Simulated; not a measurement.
# O4Sb2K2, PBE: a self-consistent calculation at fixed positions

Program: an electronic-structure code (development build), plane waves with its own PAW datasets. The cell is a known structure type with other elements put in, then strained and with its atoms displaced. It was generated, and needn't be a real material.

## Input

Lengths are in Å, energies in eV and positions fractional. Keys for the starting density, mixing and convergence are left out.

```yaml
crystal:
  lattice:
    - [3.893396, 3.915834, 0.020142]
    - [3.952996, -3.974891, 0.042103]
    - [3.386807, -0.012165, -4.840319]
  atoms:
    - { symbol: O, position: [0.544339, 0.906508, 0.722763] }
    - { symbol: O, position: [0.087528, 0.470249, 0.766818] }
    - { symbol: O, position: [0.440866, 0.081101, 0.302158] }
    - { symbol: O, position: [0.911963, 0.545821, 0.22275] }
    - { symbol: Sb, position: [0.160396, 0.880459, 0.730898] }
    - { symbol: Sb, position: [0.855897, 0.150946, 0.240179] }
    - { symbol: K, position: [0.613325, 0.386416, 0.762314] }
    - { symbol: K, position: [0.392906, 0.634017, 0.237616] }
kpoints:
  mp_grid: { grid: [4, 4, 4], shift: [0.5, 0.0, 0.5] }
magnetization:
  spin_polarized: false
scf:
  occupations: { method: methfessel_paxton, width: 0.1085 }
  lower_state_search: "off"
hamiltonian:
  pseudopotentials: { kind: paw }
  xc: pbe
basis:
  ecutwfc: 420
```

## Result

- Free energy: -18314.3351 eV per cell, -2289.2919 eV per atom (its zero depends on the PAW datasets)
- Energy extrapolated to zero smearing: -18314.3351 eV per cell
- Valence electrons: 72
- k-points at the start of the run: 32
- Spin: not polarised

Electrons near each atom are the smooth valence density's integral over a sphere (radii in Å: O 0.95, Sb 1.40, K 1.40). The spheres may overlap, only waves up to 11 Å⁻¹ are summed, and the values aren't ionic charges.

| Atom | Electrons |
|---|---|
| O 1 | 5.58 |
| O 2 | 5.53 |
| O 3 | 5.61 |
| O 4 | 5.53 |
| Sb 5 | 12.96 |
| Sb 6 | 12.86 |
| K 7 | 7.89 |
| K 8 | 7.91 |

Long-wave Fourier components of the smooth valence density, as the integral over the cell of the density times exp(-iG·r), in electrons:

| h k l | d, Å | Re | Im |
|---|---|---|---|
| 0 1 0 | 5.039 | 4.21 | 0.05 |
| 1 0 0 | 4.963 | 1.84 | -0.95 |
| 0 0 1 | 4.867 | -0.78 | 0.23 |
| 0 1 1 | 4.670 | -15.5 | -0.09 |
| 1 0 1 | 4.637 | 14.9 | 1.15 |
| 1 -1 0 | 3.945 | -17.5 | -0.58 |
| 1 1 1 | 3.896 | 1.70 | 0.01 |
| 1 1 0 | 3.232 | 10.7 | -4.00 |
| 1 -1 1 | 3.073 | 15.0 | 2.62 |
| 1 -1 -1 | 3.057 | -13.5 | 1.09 |
| 0 1 -1 | 2.919 | 4.28 | -1.30 |
| 1 0 -1 | 2.897 | -7.17 | 2.56 |
| 1 1 2 | 2.881 | -12.9 | -0.07 |
| 0 2 1 | 2.792 | -36.8 | 3.13 |

This state isn't known to be the ground state.
